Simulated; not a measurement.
# BiCs2F6Fe, PBE +U: a self-consistent calculation at fixed positions

Program: an electronic-structure code (development build), plane waves with its own PAW datasets. The cell is a known structure type with other elements put in, at an estimated volume. It was generated, and needn't be a real material.

## Input

Lengths are in Å, energies in eV and positions fractional. Keys for the starting density, mixing and convergence are left out.

```yaml
crystal:
  lattice:
    - [0.0, 4.708875, 4.708875]
    - [4.708875, 0.0, 4.708875]
    - [4.708875, 4.708875, 0.0]
  atoms:
    - { symbol: Bi, position: [0.5, 0.5, 0.5] }
    - { symbol: Cs, position: [0.25, 0.25, 0.25] }
    - { symbol: Cs, position: [0.75, 0.75, 0.75] }
    - { symbol: F, position: [0.782, 0.218, 0.218] }
    - { symbol: F, position: [0.218, 0.782, 0.218] }
    - { symbol: F, position: [0.218, 0.782, 0.782] }
    - { symbol: F, position: [0.782, 0.218, 0.782] }
    - { symbol: F, position: [0.218, 0.218, 0.782] }
    - { symbol: F, position: [0.782, 0.782, 0.218] }
    - { symbol: Fe, position: [0.0, 0.0, 0.0] }
kpoints:
  mp_grid: { grid: [4, 4, 4], shift: [0.0, 0.0, 0.0] }
magnetization:
  spin_polarized: true
scf:
  occupations: { method: fermi_dirac, width: 0.0362 }
hamiltonian:
  pseudopotentials: { kind: paw }
  xc: pbe
  hubbard:
    projectors: all-electron-ortho-atomic
    sites: [{ species: Fe, l: d, u_eff: 5.07 }]
    double_counting: amf
basis:
  ecutwfc: 420
```

## Result

- Free energy: -33076.7730 eV per cell, -3307.6773 eV per atom (its zero depends on the PAW datasets)
- Energy extrapolated to zero smearing: -33076.7607 eV per cell
- Valence electrons: 91
- k-points at the start of the run: 36 (the crystal's symmetry wasn't imposed)
- Spin: collinear
- Total spin moment of the cell: about 1.0 μB

Electrons near each atom are the smooth valence density's integral over a sphere (radii in Å: Bi 1.40, Cs 1.40, F 0.96, Fe 1.40). The spheres may overlap, only waves up to 11 Å⁻¹ are summed, and the values aren't ionic charges. The spin moments are the program's own, from other spheres that don't overlap.

| Atom | Electrons | Spin moment, μB |
|---|---|---|
| Bi 1 | 12.42 | 0.29 |
| Cs 2 | 6.68 | 0.01 |
| Cs 3 | 6.68 | 0.01 |
| F 4 | 6.66 | 0.01 |
| F 5 | 6.66 | 0.01 |
| F 6 | 6.66 | 0.01 |
| F 7 | 6.66 | 0.01 |
| F 8 | 6.66 | 0.01 |
| F 9 | 6.66 | 0.01 |
| Fe 10 | 15.45 | 0.01 |

Eigenvalues of the Hubbard occupation matrices (spin up; spin down):

- Fe 10 3d: 0.07 0.07 0.99 0.99 1.00; 0.07 0.07 0.99 0.99 1.00

Long-wave Fourier components of the smooth valence density, as its integral over the cell times exp(-iG·r), in electrons:

| h k l | d, Å | Re | Im |
|---|---|---|---|
| 0 0 1 | 5.437 | 10.2 | 0.00 |
| 0 1 0 | 5.437 | 10.2 | 0.00 |
| 1 0 0 | 5.437 | 10.2 | 0.00 |
| 1 1 1 | 5.437 | 10.2 | 0.00 |
| 0 1 1 | 4.709 | 27.3 | 0.00 |
| 1 0 1 | 4.709 | 27.3 | 0.00 |
| 1 1 0 | 4.709 | 27.3 | 0.00 |
| 0 1 -1 | 3.330 | 17.9 | 0.00 |
| 1 0 -1 | 3.330 | 17.9 | 0.00 |
| 1 1 2 | 3.330 | 17.9 | 0.00 |
| 1 2 1 | 3.330 | 17.9 | 0.00 |
| 1 -1 0 | 3.330 | 17.9 | 0.00 |
| 2 1 1 | 3.330 | 17.9 | 0.00 |
| 0 1 2 | 2.840 | 1.72 | 0.00 |

This state isn't known to be the ground state.
